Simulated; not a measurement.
# LaPtGe3, PBE: a self-consistent calculation at fixed positions

Program: an electronic-structure code (development build), plane waves with its own PAW datasets. The cell is a known structure type with other elements put in, then strained and with its atoms displaced. It was generated, and needn't be a real material.

## Input

Lengths are in Å, energies in eV and positions fractional. Keys for the starting density, mixing and convergence are left out.

```yaml
crystal:
  lattice:
    - [-0.036097, 4.282052, -0.03935]
    - [4.274303, -0.036097, -0.044914]
    - [2.169733, 2.167335, -4.932858]
  atoms:
    - { symbol: La, position: [0.969575, 0.001852, 0.968382] }
    - { symbol: Pt, position: [0.651907, 0.62668, 0.701604] }
    - { symbol: Ge, position: [0.414883, 0.397825, 0.182344] }
    - { symbol: Ge, position: [0.752607, 0.294183, 0.387403] }
    - { symbol: Ge, position: [0.266214, 0.664697, 0.450162] }
kpoints:
  mp_grid: { grid: [5, 5, 4], shift: [0.0, 0.0, 0.5] }
magnetization:
  spin_polarized: false
scf:
  occupations: { method: fermi_dirac, width: 0.1155 }
  lower_state_search: "off"
hamiltonian:
  pseudopotentials: { kind: paw }
  xc: pbe
basis:
  ecutwfc: 420
```

## Result

- Free energy: -31659.0318 eV per cell, -6331.8064 eV per atom (its zero depends on the PAW datasets)
- Energy extrapolated to zero smearing: -31658.9890 eV per cell
- Valence electrons: 71
- k-points at the start of the run: 50
- Spin: not polarised

Electrons near each atom are the smooth valence density's integral over a sphere (radii in Å: La 1.40, Pt 1.40, Ge 1.40). The spheres may overlap, only waves up to 11 Å⁻¹ are summed, and the values aren't ionic charges.

| Atom | Electrons |
|---|---|
| La 1 | 8.33 |
| Pt 2 | 17.26 |
| Ge 3 | 13.83 |
| Ge 4 | 13.47 |
| Ge 5 | 13.47 |

Long-wave Fourier components of the smooth valence density, as its integral over the cell times exp(-iG·r), in electrons:

| h k l | d, Å | Re | Im |
|---|---|---|---|
| 0 0 1 | 4.889 | -12.8 | -6.76 |
| 1 0 1 | 3.949 | -6.98 | 0.30 |
| 0 1 1 | 3.946 | -6.51 | -2.56 |
| 1 0 0 | 3.895 | -12.4 | 6.38 |
| 0 1 0 | 3.886 | -20.9 | 1.66 |
| 1 -1 0 | 3.051 | 7.33 | 1.36 |
| 1 1 1 | 2.999 | 8.15 | -7.40 |
| 0 1 2 | 2.618 | 12.8 | 8.06 |
| 1 0 2 | 2.617 | 8.76 | 1.04 |
| 1 -1 -1 | 2.590 | 16.4 | -11.7 |
| 1 1 2 | 2.588 | 10.7 | 17.8 |
| 1 -1 1 | 2.586 | 17.5 | 6.36 |
| 1 0 -1 | 2.571 | 10.3 | -4.46 |
| 0 1 -1 | 2.566 | 22.1 | -8.73 |

This state isn't known to be the ground state.
